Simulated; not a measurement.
# Nd2Cr2As2O2, PBE: a self-consistent calculation at fixed positions

Program: an electronic-structure code (development build), plane waves with its own PAW datasets. The cell is strained, with displaced atoms. It was generated, and needn't be a real material.

## Input

Lengths are in Å, energies in eV and positions fractional. Keys for the starting density, mixing and convergence are left out.

```yaml
crystal:
  lattice:
    - [4.072947, -0.010488, -0.083555]
    - [-0.010488, 3.836308, 0.100547]
    - [-0.18681, 0.224799, 8.764136]
  atoms:
    - { symbol: Nd, position: [0.254357, 0.264121, 0.147334] }
    - { symbol: Nd, position: [0.734267, 0.743299, 0.88348] }
    - { symbol: Cr, position: [0.779167, 0.238023, 0.516006] }
    - { symbol: Cr, position: [0.215055, 0.831001, 0.478671] }
    - { symbol: As, position: [0.249776, 0.289805, 0.65959] }
    - { symbol: As, position: [0.773343, 0.751844, 0.325597] }
    - { symbol: O, position: [0.751903, 0.237649, 0.020071] }
    - { symbol: O, position: [0.262645, 0.769505, 0.013041] }
kpoints:
  mp_grid: { grid: [5, 5, 2], shift: [0.0, 0.0, 0.0] }
magnetization:
  spin_polarized: false
scf:
  occupations: { method: fermi_dirac }
  lower_state_search: "off"
hamiltonian:
  pseudopotentials: { kind: paw }
  xc: pbe
basis:
  ecutwfc: 420
```

## Result

- Free energy: -32269.1694 eV per cell, -4033.6462 eV per atom (its zero depends on the PAW datasets)
- Energy extrapolated to zero smearing: -32268.5913 eV per cell
- Valence electrons: 98
- k-points at the start of the run: 26
- Spin: not polarised

Electrons near each atom are the smooth valence density's integral over a sphere (radii in Å: Nd 1.40, Cr 1.40, As 1.40, O 0.95). The spheres may overlap, only waves up to 11 Å⁻¹ are summed, and the values aren't ionic charges.

| Atom | Electrons |
|---|---|
| Nd 1 | 11.69 |
| Nd 2 | 11.64 |
| Cr 3 | 13.59 |
| Cr 4 | 13.64 |
| As 5 | 14.36 |
| As 6 | 14.37 |
| O 7 | 5.72 |
| O 8 | 5.72 |

Long-wave Fourier components of the smooth valence density, as the integral over the cell of the density times exp(-iG·r), in electrons:

| h k l | d, Å | Re | Im |
|---|---|---|---|
| 0 0 1 | 8.750 | -12.0 | -3.97 |
| 0 0 2 | 4.375 | 18.7 | -2.28 |
| 1 0 0 | 4.070 | 4.74 | -0.09 |
| 0 1 0 | 3.832 | 3.29 | -0.99 |
| 1 0 -1 | 3.751 | -11.5 | 3.95 |
| 1 0 1 | 3.633 | -0.70 | 0.07 |
| 0 1 1 | 3.579 | 5.33 | 0.37 |
| 0 1 -1 | 3.446 | -13.5 | 5.88 |
| 1 0 -2 | 3.044 | 28.3 | 0.18 |
| 0 1 2 | 2.959 | -26.7 | 3.04 |
| 1 0 2 | 2.920 | -22.2 | 2.01 |
| 0 0 3 | 2.917 | 1.15 | 2.07 |
| 0 1 -2 | 2.812 | 39.0 | -3.89 |
| 1 -1 0 | 2.795 | 6.91 | -1.69 |

This state isn't known to be the ground state. Spin polarisation was switched off, and a magnetic state may lie much lower.
